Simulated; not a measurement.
# SnRb2I6, a composed functional: a self-consistent calculation at fixed positions

Program: an electronic-structure code (development build), plane waves with its own PAW datasets. The cell is strained, with displaced atoms. It was generated, and needn't be a real material.

## Input

Lengths are in Å, energies in eV and positions fractional. Keys for the starting density, mixing and convergence are left out.

```yaml
crystal:
  lattice:
    - [-0.342849, 5.699898, 5.87287]
    - [5.609842, -0.253356, 5.783377]
    - [5.363458, 5.364021, -0.006972]
  atoms:
    - { symbol: Sn, position: [0.021005, 0.966918, 0.019073] }
    - { symbol: Rb, position: [0.296956, 0.281006, 0.191104] }
    - { symbol: Rb, position: [0.761013, 0.737732, 0.779926] }
    - { symbol: I, position: [0.765853, 0.246267, 0.226934] }
    - { symbol: I, position: [0.214877, 0.773983, 0.227748] }
    - { symbol: I, position: [0.245648, 0.790441, 0.749577] }
    - { symbol: I, position: [0.738686, 0.260909, 0.787475] }
    - { symbol: I, position: [0.274289, 0.229358, 0.730469] }
    - { symbol: I, position: [0.758329, 0.709027, 0.25523] }
kpoints:
  mp_grid: { grid: [2, 2, 2], shift: [0, 0, 0] }
magnetization:
  spin_polarized: false
scf:
  occupations: { method: fermi_dirac }
hamiltonian:
  pseudopotentials: { kind: paw }
  xc: { exchange: pbe, correlation: pbe, exx: { coeff: 0.218 } }
basis:
  ecutwfc: 420
```

## Result

The hybrid ran on the mesh above. Its free energy and density were then corrected to a 3×3×3 mesh, by adding the change that a PBE run showed between the two meshes.

- Free energy: -57668.1205 eV per cell, -6407.5689 eV per atom (its zero depends on the PAW datasets)
- Valence electrons: 134
- k-points at the start of the run: 8
- Spin: not polarised

Electrons near each atom are the smooth valence density's integral over a sphere (radii in Å: Sn 1.40, Rb 1.40, I 1.40). The spheres may overlap, only waves up to 11 Å⁻¹ are summed, and the values aren't ionic charges.

| Atom | Electrons |
|---|---|
| Sn 1 | 12.51 |
| Rb 2 | 7.44 |
| Rb 3 | 7.44 |
| I 4 | 15.15 |
| I 5 | 15.39 |
| I 6 | 15.22 |
| I 7 | 15.14 |
| I 8 | 15.13 |
| I 9 | 15.11 |

Long-wave Fourier components of the smooth valence density, as the integral over the cell of the density times exp(-iG·r), in electrons:

| h k l | d, Å | Re | Im |
|---|---|---|---|
| 1 0 0 | 6.896 | 13.1 | -0.69 |
| 0 1 0 | 6.756 | 13.4 | 1.35 |
| 0 0 1 | 6.364 | 21.2 | -1.15 |
| 1 1 1 | 6.353 | 21.3 | -0.95 |
| 1 1 0 | 5.831 | 27.4 | -1.83 |
| 1 0 1 | 5.635 | 27.7 | -4.96 |
| 0 1 1 | 5.635 | 26.0 | 4.11 |
| 1 -1 0 | 4.209 | -4.28 | -20.7 |
| 1 0 -1 | 4.084 | -5.20 | 8.30 |
| 2 1 1 | 4.079 | -3.78 | -12.3 |
| 0 1 -1 | 4.026 | -5.04 | -5.11 |
| 1 2 1 | 4.020 | -2.22 | -7.13 |
| 1 1 2 | 3.793 | -2.41 | 3.56 |
| 2 1 0 | 3.558 | 18.5 | -1.54 |

This state isn't known to be the ground state.
